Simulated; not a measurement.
# BaTiO3, a composed functional: a self-consistent calculation at fixed positions

Program: an electronic-structure code (development build), plane waves with its own PAW datasets. The cell is strained, with displaced atoms. It was generated, and needn't be a real material.

## Input

Lengths are in Å, energies in eV and positions fractional. Keys for the starting density, mixing and convergence are left out.

```yaml
crystal:
  lattice:
    - [4.079017, -0.023957, 0.009936]
    - [-0.013638, 4.063245, 0.017057]
    - [0.020194, 0.02723, 4.018558]
  atoms:
    - { symbol: Ba, position: [0.010357, 0.024878, 0.00764] }
    - { symbol: Ti, position: [0.488249, 0.454874, 0.486274], spin: 1.0 }
    - { symbol: O, position: [0.510727, 0.479123, 0.990001] }
    - { symbol: O, position: [0.030923, 0.513857, 0.529806] }
    - { symbol: O, position: [0.528984, 0.01006, 0.553165] }
kpoints:
  mp_grid: { grid: [3, 3, 3], shift: [0, 0, 0] }
magnetization:
  spin_polarized: true
scf:
  occupations: { method: methfessel_paxton, width: 0.122 }
hamiltonian:
  pseudopotentials: { kind: paw }
  xc: { exchange: pbe, correlation: pbe, exx: { coeff: 0.358 } }
basis:
  ecutwfc: 420
```

## Result

The hybrid ran on the mesh above. Its free energy and density were then corrected to a 5×5×5 mesh, by adding the change that a PBE run showed between the two meshes.

- Free energy: -10164.0784 eV per cell, -2032.8157 eV per atom (its zero depends on the PAW datasets)
- Valence electrons: 40
- k-points at the start of the run: 14
- Spin: collinear, with every site's spin moment under 0.01 μB

Electrons near each atom are the smooth valence density's integral over a sphere (radii in Å: Ba 1.40, Ti 1.40, O 0.95). The spheres may overlap, only waves up to 11 Å⁻¹ are summed, and the values aren't ionic charges.

| Atom | Electrons |
|---|---|
| Ba 1 | 7.41 |
| Ti 2 | 11.64 |
| O 3 | 5.75 |
| O 4 | 5.74 |
| O 5 | 5.76 |

Long-wave Fourier components of the smooth valence density, as its integral over the cell times exp(-iG·r), in electrons:

| h k l | d, Å | Re | Im |
|---|---|---|---|
| 1 0 0 | 4.079 | -8.48 | -0.72 |
| 0 1 0 | 4.063 | -8.18 | -3.83 |
| 0 0 1 | 4.018 | -8.06 | 2.04 |
| 1 -1 0 | 2.892 | 5.37 | -1.02 |
| 1 0 1 | 2.873 | 5.15 | 0.25 |
| 0 1 1 | 2.873 | 5.25 | 1.53 |
| 1 1 0 | 2.865 | 5.31 | 4.36 |
| 1 0 -1 | 2.852 | 5.43 | 1.17 |
| 0 1 -1 | 2.841 | 5.41 | -0.01 |
| 1 -1 -1 | 2.350 | 7.40 | 2.06 |
| 1 1 1 | 2.347 | 6.81 | -6.25 |
| 1 -1 1 | 2.345 | 6.85 | -2.44 |
| 1 1 -1 | 2.319 | 7.35 | -1.88 |
| 2 0 0 | 2.039 | 14.7 | -2.18 |

This state isn't known to be the ground state.
